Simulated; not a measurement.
# Si4Cu4Nb5, PBE: a self-consistent calculation at fixed positions

Program: an electronic-structure code (development build), plane waves with its own PAW datasets. The cell is disordered. It was generated, and needn't be a real material.

## Input

Lengths are in Å, energies in eV and positions fractional. Keys for the starting density, mixing and convergence are left out.

```yaml
crystal:
  lattice:
    - [5.100143, -0.410258, 0.201532]
    - [-0.220763, 7.407681, -0.934435]
    - [-0.646824, 1.608071, 5.141207]
  atoms:
    - { symbol: Si, position: [0.189223, 0.847892, 0.760886] }
    - { symbol: Si, position: [0.340214, 0.86539, 0.136811] }
    - { symbol: Si, position: [0.65028, 0.183632, 0.240311] }
    - { symbol: Si, position: [0.227969, 0.100468, 0.245494] }
    - { symbol: Cu, position: [0.54599, 0.895115, 0.523581] }
    - { symbol: Cu, position: [0.958788, 0.085982, 0.558995] }
    - { symbol: Cu, position: [0.691326, 0.392519, 0.512493] }
    - { symbol: Cu, position: [0.536164, 0.608073, 0.155134] }
    - { symbol: Nb, position: [0.779756, 0.921884, 0.967743] }
    - { symbol: Nb, position: [0.399877, 0.168887, 0.822558] }
    - { symbol: Nb, position: [0.977331, 0.719039, 0.397831] }
    - { symbol: Nb, position: [0.147342, 0.396505, 0.333938] }
    - { symbol: Nb, position: [0.894344, 0.558774, 0.884122] }
kpoints:
  mp_grid: { grid: [4, 3, 4], shift: [0.5, 0.5, 0.0] }
magnetization:
  spin_polarized: false
scf:
  occupations: { method: fermi_dirac }
  lower_state_search: "off"
hamiltonian:
  pseudopotentials: { kind: paw }
  xc: pbe
basis:
  ecutwfc: 420
```

## Result

- Free energy: -51798.6284 eV per cell, -3984.5099 eV per atom (its zero depends on the PAW datasets)
- Energy extrapolated to zero smearing: -51798.4747 eV per cell
- Valence electrons: 157
- k-points at the start of the run: 24
- Spin: not polarised

Electrons near each atom are the smooth valence density's integral over a sphere (radii in Å: Si 1.40, Cu 1.40, Nb 1.40). The spheres may overlap, only waves up to 11 Å⁻¹ are summed, and the values aren't ionic charges.

| Atom | Electrons |
|---|---|
| Si 1 | 4.21 |
| Si 2 | 4.51 |
| Si 3 | 3.86 |
| Si 4 | 4.26 |
| Cu 5 | 19.01 |
| Cu 6 | 19.28 |
| Cu 7 | 18.93 |
| Cu 8 | 18.94 |
| Nb 9 | 11.66 |
| Nb 10 | 11.57 |
| Nb 11 | 11.68 |
| Nb 12 | 11.55 |
| Nb 13 | 11.33 |

Long-wave Fourier components of the smooth valence density, as its integral over the cell times exp(-iG·r), in electrons:

| h k l | d, Å | Re | Im |
|---|---|---|---|
| 0 1 0 | 7.314 | 3.21 | 5.91 |
| 0 0 1 | 5.318 | -29.6 | -5.72 |
| 1 0 0 | 5.068 | -6.48 | 27.6 |
| 0 1 1 | 4.695 | 1.57 | 36.2 |
| 1 -1 0 | 4.369 | 9.50 | 2.44 |
| 0 1 -1 | 3.992 | -22.4 | -7.67 |
| 1 1 0 | 3.989 | -3.59 | -13.3 |
| 1 0 -1 | 3.839 | -2.83 | -17.0 |
| 1 -1 -1 | 3.711 | -0.52 | 4.45 |
| 0 2 0 | 3.657 | 17.5 | 0.77 |
| 1 0 1 | 3.519 | -13.9 | -2.88 |
| 0 2 1 | 3.284 | -2.09 | -21.6 |
| 1 1 1 | 3.228 | -16.5 | 3.60 |
| 1 1 -1 | 3.155 | -7.32 | 15.2 |

This state isn't known to be the ground state.
